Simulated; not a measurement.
# Cr2NaO3, PBE +U: a self-consistent calculation at fixed positions

Program: an electronic-structure code (development build), plane waves with its own PAW datasets. The cell is a known structure type with other elements put in, at an estimated volume. It was generated, and needn't be a real material.

## Input

Lengths are in Å, energies in eV and positions fractional. Keys for the starting density, mixing and convergence are left out.

```yaml
crystal:
  lattice:
    - [2.679072, 4.640288, 0.0]
    - [-2.679072, 4.640288, 0.0]
    - [0.0, 0.0, 3.602977]
  atoms:
    - { symbol: Cr, position: [0.3333, 0.3334, 0.5], spin: 3, spin_axis: [0.22361, 0.3873, 0.89443] }
    - { symbol: Cr, position: [0.6666, 0.6667, 0.5], spin: 3, spin_axis: [0.22361, 0.3873, -0.89443] }
    - { symbol: Na, position: [0.0, 0.0, 0.0] }
    - { symbol: O, position: [0.5, 0.5, 0.0] }
    - { symbol: O, position: [0.5, 0.0, 0.0] }
    - { symbol: O, position: [0.0, 0.5, 0.0] }
kpoints:
  mp_grid: { grid: [4, 4, 5], shift: [0.0, 0.0, 0.0] }
magnetization:
  noncollinear: true
  spin_orbit: false
scf:
  occupations: { method: fermi_dirac }
hamiltonian:
  pseudopotentials: { kind: paw }
  xc: pbe
  hubbard:
    projectors: all-electron-ortho-atomic
    sites: [{ species: Cr, l: d, u_eff: 3.88 }]
total_charge: 2
basis:
  ecutwfc: 420
```

## Result

- Free energy: -9949.2394 eV per cell, -1658.2066 eV per atom (its zero depends on the PAW datasets)
- Energy extrapolated to zero smearing: -9949.1994 eV per cell
- Valence electrons: 53
- k-points at the start of the run: 80
- Spin: spinor wavefunctions
- Total spin moment of the cell: about (2.5, 4.3, 0.0) μB

Electrons near each atom are the smooth valence density's integral over a sphere (radii in Å: Cr 1.40, Na 1.40, O 0.95). The spheres may overlap, only waves up to 11 Å⁻¹ are summed, and the values aren't ionic charges. The spin moments are the program's own, under a smooth weight round each atom that overlaps its neighbours', so an atom can show some of a neighbour's spin and they needn't add up to the total.

| Atom | Electrons | Spin moment (x, y, z), μB |
|---|---|---|
| Cr 1 | 12.40 | 1.61, 2.79, 0.00 |
| Cr 2 | 12.40 | 1.61, 2.79, 0.00 |
| Na 3 | 8.13 | 0.00, 0.00, 0.00 |
| O 4 | 5.30 | -0.35, -0.60, 0.00 |
| O 5 | 5.30 | -0.35, -0.60, 0.00 |
| O 6 | 5.30 | -0.35, -0.60, 0.00 |

Eigenvalues of the Hubbard occupation matrices (spin and orbital together):

- Cr 1 3d: 0.03 0.03 0.03 0.07 0.07 0.41 0.62 0.97 0.98 0.98
- Cr 2 3d: 0.03 0.03 0.03 0.07 0.07 0.41 0.62 0.97 0.98 0.98

Long-wave Fourier components of the smooth valence density, as its integral over the cell times exp(-iG·r), in electrons:

| h k l | d, Å | Re | Im |
|---|---|---|---|
| 0 1 0 | 4.640 | -8.97 | 0.00 |
| 1 0 0 | 4.640 | -8.97 | 0.00 |
| 1 1 0 | 4.640 | -8.96 | 0.00 |
| 0 0 1 | 3.603 | 1.53 | 0.00 |
| 0 1 1 | 2.846 | 11.3 | 0.00 |
| 0 1 -1 | 2.846 | 11.3 | 0.00 |
| 1 0 1 | 2.846 | 11.3 | 0.00 |
| 1 0 -1 | 2.846 | 11.3 | 0.00 |
| 1 1 1 | 2.846 | 11.3 | 0.00 |
| 1 1 -1 | 2.846 | 11.3 | 0.00 |
| 1 -1 0 | 2.679 | 19.4 | 0.01 |
| 1 2 0 | 2.679 | 19.4 | -0.01 |
| 2 1 0 | 2.679 | 19.4 | 0.01 |
| 0 2 0 | 2.320 | 8.76 | 0.00 |

A later search on this cell and these settings reached a state 7.2 meV per atom lower, so the state above isn't the ground state.
